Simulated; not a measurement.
# Fe2In4S8, r2SCAN: a self-consistent calculation at fixed positions

Program: an electronic-structure code (development build), plane waves with its own PAW datasets. The cell is strained, with displaced atoms. It was generated, and needn't be a real material.

## Input

Lengths are in Å, energies in eV and positions fractional. Keys for the starting density, mixing and convergence are left out.

```yaml
crystal:
  lattice:
    - [0.001919, 5.292138, 5.289349]
    - [5.2854, 0.003514, 5.287755]
    - [5.288086, 5.293229, 0.000828]
  atoms:
    - { symbol: Fe, position: [0.997661, 0.991977, 0.001893] }
    - { symbol: Fe, position: [0.218777, 0.276114, 0.226314] }
    - { symbol: In, position: [0.559087, 0.635584, 0.661665] }
    - { symbol: In, position: [0.125709, 0.624678, 0.60705] }
    - { symbol: In, position: [0.612096, 0.664377, 0.077852] }
    - { symbol: In, position: [0.627925, 0.124225, 0.634464] }
    - { symbol: S, position: [0.396276, 0.353221, 0.391171] }
    - { symbol: S, position: [0.394678, 0.890658, 0.845275] }
    - { symbol: S, position: [0.392802, 0.391056, 0.850084] }
    - { symbol: S, position: [0.890249, 0.375504, 0.842616] }
    - { symbol: S, position: [0.887492, 0.371839, 0.389634] }
    - { symbol: S, position: [0.886335, 0.878094, 0.84919] }
    - { symbol: S, position: [0.397035, 0.825627, 0.393657] }
    - { symbol: S, position: [0.91607, 0.860261, 0.371047] }
kpoints:
  mp_grid: { grid: [3, 3, 3], shift: [0.5, 0.0, 0.5] }
magnetization:
  spin_polarized: false
scf:
  occupations: { method: fermi_dirac }
  lower_state_search: "off"
hamiltonian:
  pseudopotentials: { kind: paw }
  xc: r2scan
basis:
  ecutwfc: 500
```

## Result

- Free energy: -38667.5750 eV per cell, -2761.9696 eV per atom (its zero depends on the PAW datasets)
- Energy extrapolated to zero smearing: -38667.4137 eV per cell
- Valence electrons: 132
- k-points at the start of the run: 14
- Spin: not polarised

Electrons near each atom are the smooth valence density's integral over a sphere (radii in Å: Fe 1.40, In 1.40, S 1.32). The spheres may overlap, only waves up to 11 Å⁻¹ are summed, and the values aren't ionic charges.

| Atom | Electrons |
|---|---|
| Fe 1 | 15.49 |
| Fe 2 | 15.52 |
| In 3 | 11.79 |
| In 4 | 11.57 |
| In 5 | 11.42 |
| In 6 | 11.52 |
| S 7 | 5.32 |
| S 8 | 5.56 |
| S 9 | 5.62 |
| S 10 | 5.32 |
| S 11 | 5.44 |
| S 12 | 5.43 |
| S 13 | 5.46 |
| S 14 | 5.42 |

Long-wave Fourier components of the smooth valence density, as the integral over the cell of the density times exp(-iG·r), in electrons:

| h k l | d, Å | Re | Im |
|---|---|---|---|
| 1 1 1 | 6.109 | -3.51 | -1.15 |
| 0 0 1 | 6.107 | 0.89 | 7.94 |
| 1 0 0 | 6.106 | -1.12 | -2.76 |
| 0 1 0 | 6.103 | -1.76 | 4.73 |
| 1 0 1 | 5.291 | -3.09 | -5.36 |
| 1 1 0 | 5.288 | 3.20 | 1.29 |
| 0 1 1 | 5.286 | -0.10 | 1.36 |
| 2 1 1 | 3.741 | 25.3 | 1.07 |
| 1 1 2 | 3.741 | 24.9 | 3.19 |
| 0 1 -1 | 3.739 | 25.8 | 0.88 |
| 1 0 -1 | 3.739 | 23.8 | 10.6 |
| 1 2 1 | 3.738 | 25.2 | -2.02 |
| 1 -1 0 | 3.738 | 23.0 | 11.2 |
| 2 1 2 | 3.191 | 34.3 | -13.5 |

This state isn't known to be the ground state. Spin polarisation was switched off, and a magnetic state may lie much lower.
